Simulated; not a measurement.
# Sn6Li10, r2SCAN: a self-consistent calculation at fixed positions

Program: an electronic-structure code (development build), plane waves with its own PAW datasets. The cell is a known structure type with other elements put in, at an estimated volume. It was generated, and needn't be a real material.

## Input

Lengths are in Å, energies in eV and positions fractional. Keys for the starting density, mixing and convergence are left out.

```yaml
crystal:
  lattice:
    - [7.796448, 0.0, 0.0]
    - [-3.898224, 6.751923, 0.0]
    - [0.0, 0.0, 5.282871]
  atoms:
    - { symbol: Sn, position: [0.6, 0.0, 0.25] }
    - { symbol: Sn, position: [0.6, 0.6, 0.75] }
    - { symbol: Sn, position: [0.0, 0.6, 0.25] }
    - { symbol: Sn, position: [0.4, 0.0, 0.75] }
    - { symbol: Sn, position: [0.4, 0.4, 0.25] }
    - { symbol: Sn, position: [0.0, 0.4, 0.75] }
    - { symbol: Li, position: [0.3333, 0.6667, 0.0] }
    - { symbol: Li, position: [0.6666, 0.3333, 0.5] }
    - { symbol: Li, position: [0.6667, 0.3333, 0.0] }
    - { symbol: Li, position: [0.3334, 0.6667, 0.5] }
    - { symbol: Li, position: [0.23, 0.0, 0.25] }
    - { symbol: Li, position: [0.23, 0.23, 0.75] }
    - { symbol: Li, position: [0.0, 0.23, 0.25] }
    - { symbol: Li, position: [0.77, 0.0, 0.75] }
    - { symbol: Li, position: [0.77, 0.77, 0.25] }
    - { symbol: Li, position: [0.0, 0.77, 0.75] }
kpoints:
  mp_grid: { grid: [3, 3, 4], shift: [0.0, 0.0, 0.0] }
magnetization:
  spin_polarized: false
scf:
  occupations: { method: methfessel_paxton, width: 0.1755 }
  lower_state_search: "off"
hamiltonian:
  pseudopotentials: { kind: paw }
  xc: r2scan
basis:
  ecutwfc: 500
```

## Result

- Free energy: -38287.0503 eV per cell, -2392.9406 eV per atom (its zero depends on the PAW datasets)
- Energy extrapolated to zero smearing: -38287.0418 eV per cell
- Valence electrons: 114
- k-points at the start of the run: 14
- Spin: not polarised

Electrons near each atom are the smooth valence density's integral over a sphere (radii in Å: Sn 1.40, Li 1.40). The spheres may overlap, only waves up to 11 Å⁻¹ are summed, and the values aren't ionic charges.

| Atom | Electrons |
|---|---|
| Sn 1 | 12.35 |
| Sn 2 | 12.35 |
| Sn 3 | 12.35 |
| Sn 4 | 12.35 |
| Sn 5 | 12.35 |
| Sn 6 | 12.35 |
| Li 7 | 3.06 |
| Li 8 | 3.06 |
| Li 9 | 3.06 |
| Li 10 | 3.06 |
| Li 11 | 2.75 |
| Li 12 | 2.75 |
| Li 13 | 2.75 |
| Li 14 | 2.75 |
| Li 15 | 2.75 |
| Li 16 | 2.75 |

Long-wave Fourier components of the smooth valence density, as its integral over the cell times exp(-iG·r), in electrons:

| h k l | d, Å | Re | Im |
|---|---|---|---|
| 0 1 0 | 6.752 | -14.1 | 0.00 |
| 1 0 0 | 6.752 | -14.1 | 0.00 |
| 1 -1 0 | 6.752 | -14.1 | 0.00 |
| 1 1 0 | 3.898 | -20.3 | 0.00 |
| 1 -2 0 | 3.898 | -20.3 | 0.00 |
| 2 -1 0 | 3.898 | -20.3 | 0.00 |
| 0 2 0 | 3.376 | 21.1 | 0.00 |
| 2 0 0 | 3.376 | 21.1 | 0.00 |
| 2 -2 0 | 3.376 | 21.1 | 0.00 |
| 1 1 1 | 3.137 | 29.5 | 0.00 |
| 1 1 -1 | 3.137 | -29.5 | 0.00 |
| 1 -2 1 | 3.137 | 29.5 | 0.00 |
| 1 -2 -1 | 3.137 | -29.5 | 0.00 |
| 2 -1 1 | 3.137 | -29.5 | 0.00 |

This state isn't known to be the ground state.
